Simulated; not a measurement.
# SmSn3, PBE: a self-consistent calculation at fixed positions

Program: an electronic-structure code (development build), plane waves with its own PAW datasets. The cell is strained, with displaced atoms. It was generated, and needn't be a real material.

## Input

Lengths are in Å, energies in eV and positions fractional. Keys for the starting density, mixing and convergence are left out.

```yaml
crystal:
  lattice:
    - [4.550549, 0.086433, -0.041616]
    - [0.086433, 4.572631, 0.00526]
    - [-0.041616, 0.00526, 4.743345]
  atoms:
    - { symbol: Sm, position: [0.014522, 0.023334, 0.058112] }
    - { symbol: Sn, position: [0.024748, 0.51161, 0.474009] }
    - { symbol: Sn, position: [0.535987, 0.002358, 0.534708] }
    - { symbol: Sn, position: [0.457078, 0.536547, 0.970798] }
kpoints:
  mp_grid: { grid: [4, 4, 4], shift: [0.0, 0.0, 0.0] }
magnetization:
  spin_polarized: false
scf:
  occupations: { method: fermi_dirac }
  lower_state_search: "off"
hamiltonian:
  pseudopotentials: { kind: paw }
  xc: pbe
basis:
  ecutwfc: 420
```

## Result

- Free energy: -26314.4209 eV per cell, -6578.6052 eV per atom (its zero depends on the PAW datasets)
- Energy extrapolated to zero smearing: -26314.0669 eV per cell
- Valence electrons: 58
- k-points at the start of the run: 36
- Spin: not polarised

Electrons near each atom are the smooth valence density's integral over a sphere (radii in Å: Sm 1.40, Sn 1.40). The spheres may overlap, only waves up to 11 Å⁻¹ are summed, and the values aren't ionic charges.

| Atom | Electrons |
|---|---|
| Sm 1 | 13.85 |
| Sn 2 | 12.31 |
| Sn 3 | 12.28 |
| Sn 4 | 12.31 |

Long-wave Fourier components of the smooth valence density, as its integral over the cell times exp(-iG·r), in electrons:

| h k l | d, Å | Re | Im |
|---|---|---|---|
| 0 0 1 | 4.743 | 0.59 | -1.79 |
| 0 1 0 | 4.570 | 1.30 | 1.33 |
| 1 0 0 | 4.548 | 1.59 | -3.20 |
| 1 0 -1 | 3.312 | 0.73 | 4.51 |
| 0 1 1 | 3.296 | -0.42 | -1.39 |
| 1 1 0 | 3.287 | 0.83 | 2.21 |
| 0 1 -1 | 3.286 | 1.03 | 1.78 |
| 1 0 1 | 3.253 | -0.38 | -11.8 |
| 1 -1 0 | 3.164 | -0.33 | 7.04 |
| 1 1 -1 | 2.715 | 29.4 | -3.07 |
| 1 1 1 | 2.688 | 27.4 | -6.47 |
| 1 -1 -1 | 2.650 | 28.0 | 3.62 |
| 1 -1 1 | 2.615 | 26.2 | -0.18 |
| 0 0 2 | 2.371 | 22.8 | -2.71 |

This state isn't known to be the ground state.
